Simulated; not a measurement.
# Se6B2Tl2, PBE: a self-consistent calculation at fixed positions

Program: an electronic-structure code (development build), plane waves with its own PAW datasets. The cell is strained, with displaced atoms. It was generated, and needn't be a real material.

## Input

Lengths are in Å, energies in eV and positions fractional. Keys for the starting density, mixing and convergence are left out.

```yaml
crystal:
  lattice:
    - [-2.774298, 0.205337, 6.489636]
    - [5.994806, -0.038152, -0.006785]
    - [1.572793, 6.245207, 3.41821]
  atoms:
    - { symbol: Se, position: [0.070316, 0.095599, 0.865699] }
    - { symbol: Se, position: [0.946969, 0.475274, 0.137517] }
    - { symbol: B, position: [0.715639, 0.823073, 0.056119] }
    - { symbol: B, position: [0.764121, 0.347348, 0.959617] }
    - { symbol: Se, position: [0.503392, 0.939305, 0.113109] }
    - { symbol: Se, position: [0.608299, 0.552859, 0.901124] }
    - { symbol: Se, position: [0.671937, 0.592796, 0.331801] }
    - { symbol: Se, position: [0.032849, 0.437865, 0.655593] }
    - { symbol: Tl, position: [0.139585, 0.094919, 0.342026] }
    - { symbol: Tl, position: [0.466961, 0.930442, 0.639906] }
kpoints:
  mp_grid: { grid: [3, 4, 3], shift: [0.5, 0.0, 0.5] }
magnetization:
  spin_polarized: false
scf:
  occupations: { method: fermi_dirac, width: 0.1421 }
  lower_state_search: "off"
hamiltonian:
  pseudopotentials: { kind: paw }
  xc: pbe
basis:
  ecutwfc: 420
```

## Result

- Free energy: -56016.2089 eV per cell, -5601.6209 eV per atom (its zero depends on the PAW datasets)
- Energy extrapolated to zero smearing: -56016.1985 eV per cell
- Valence electrons: 128
- k-points at the start of the run: 19
- Spin: not polarised

Electrons near each atom are the smooth valence density's integral over a sphere (radii in Å: Se 1.40, B 1.15, Tl 1.40). The spheres may overlap, only waves up to 11 Å⁻¹ are summed, and the values aren't ionic charges.

| Atom | Electrons |
|---|---|
| Se 1 | 15.05 |
| Se 2 | 14.98 |
| B 3 | 3.20 |
| B 4 | 2.85 |
| Se 5 | 15.39 |
| Se 6 | 15.15 |
| Se 7 | 15.10 |
| Se 8 | 15.02 |
| Tl 9 | 11.15 |
| Tl 10 | 11.13 |

Long-wave Fourier components of the smooth valence density, as its integral over the cell times exp(-iG·r), in electrons:

| h k l | d, Å | Re | Im |
|---|---|---|---|
| 0 0 1 | 6.154 | 18.2 | -2.74 |
| 1 0 1 | 5.874 | 7.04 | 18.4 |
| 1 0 0 | 5.601 | 4.24 | 11.7 |
| 1 -1 0 | 5.369 | 0.76 | 1.40 |
| 0 1 1 | 5.050 | 8.70 | 2.39 |
| 0 1 0 | 5.008 | -9.37 | 0.83 |
| 1 -1 1 | 4.121 | -9.48 | -0.37 |
| 1 -1 -1 | 3.974 | 13.5 | -1.03 |
| 1 1 1 | 3.561 | -0.23 | 1.96 |
| 1 0 2 | 3.560 | -15.0 | 3.08 |
| 1 0 -1 | 3.379 | -13.7 | 2.45 |
| 2 -1 1 | 3.369 | -11.4 | -5.50 |
| 0 1 2 | 3.308 | 8.06 | 1.80 |
| 2 -1 0 | 3.275 | 7.60 | 8.65 |

This state isn't known to be the ground state.
